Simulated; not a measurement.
# Cs2Br6Cd2, PBE: a self-consistent calculation at fixed positions

Program: an electronic-structure code (development build), plane waves with its own PAW datasets. The cell is disordered. It was generated, and needn't be a real material.

## Input

Lengths are in Å, energies in eV and positions fractional. Keys for the starting density, mixing and convergence are left out.

```yaml
crystal:
  lattice:
    - [6.628116, 0.377931, -0.11736]
    - [-0.483909, 7.910415, 1.055912]
    - [0.718043, 0.341913, 7.777519]
  atoms:
    - { symbol: Cs, position: [0.159702, 0.068652, 0.577313] }
    - { symbol: Cs, position: [0.28555, 0.528716, 0.821214] }
    - { symbol: Br, position: [0.323066, 0.918005, 0.029854] }
    - { symbol: Br, position: [0.021727, 0.164567, 0.114084] }
    - { symbol: Br, position: [0.647646, 0.901256, 0.758929] }
    - { symbol: Br, position: [0.197643, 0.496609, 0.305511] }
    - { symbol: Br, position: [0.96684, 0.80513, 0.265334] }
    - { symbol: Br, position: [0.672336, 0.306873, 0.499524] }
    - { symbol: Cd, position: [0.516593, 0.758282, 0.365464] }
    - { symbol: Cd, position: [0.561004, 0.203184, 0.15268] }
kpoints:
  mp_grid: { grid: [3, 3, 3], shift: [0.0, 0.0, 0.5] }
magnetization:
  spin_polarized: false
scf:
  occupations: { method: fermi_dirac }
  lower_state_search: "off"
hamiltonian:
  pseudopotentials: { kind: paw }
  xc: pbe
basis:
  ecutwfc: 420
```

## Result

- Free energy: -44555.2402 eV per cell, -4455.5240 eV per atom (its zero depends on the PAW datasets)
- Energy extrapolated to zero smearing: -44555.1472 eV per cell
- Valence electrons: 100
- k-points at the start of the run: 14
- Spin: not polarised

Electrons near each atom are the smooth valence density's integral over a sphere (radii in Å: Cs 1.40, Br 1.40, Cd 1.40). The spheres may overlap, only waves up to 11 Å⁻¹ are summed, and the values aren't ionic charges.

| Atom | Electrons |
|---|---|
| Cs 1 | 6.68 |
| Cs 2 | 6.67 |
| Br 3 | 5.97 |
| Br 4 | 5.98 |
| Br 5 | 5.98 |
| Br 6 | 5.96 |
| Br 7 | 5.95 |
| Br 8 | 5.99 |
| Cd 9 | 18.45 |
| Cd 10 | 18.44 |

Long-wave Fourier components of the smooth valence density, as its integral over the cell times exp(-iG·r), in electrons:

| h k l | d, Å | Re | Im |
|---|---|---|---|
| 0 1 0 | 7.879 | 13.2 | 0.12 |
| 0 0 1 | 7.681 | -2.95 | -30.0 |
| 1 0 0 | 6.619 | -28.0 | -4.05 |
| 0 1 1 | 6.037 | 4.10 | -16.9 |
| 1 0 1 | 5.222 | 6.63 | 9.38 |
| 1 -1 0 | 5.118 | -8.03 | 9.57 |
| 0 1 -1 | 5.085 | 6.49 | -11.7 |
| 1 1 0 | 5.019 | 3.28 | 2.06 |
| 1 0 -1 | 4.830 | -2.92 | -16.6 |
| 1 1 1 | 4.568 | 2.91 | 14.2 |
| 1 -1 -1 | 4.360 | -4.25 | -17.8 |
| 1 -1 1 | 4.165 | -11.9 | -3.02 |
| 0 2 0 | 3.939 | -21.9 | -2.52 |
| 1 1 -1 | 3.912 | -2.74 | 17.3 |

This state isn't known to be the ground state.
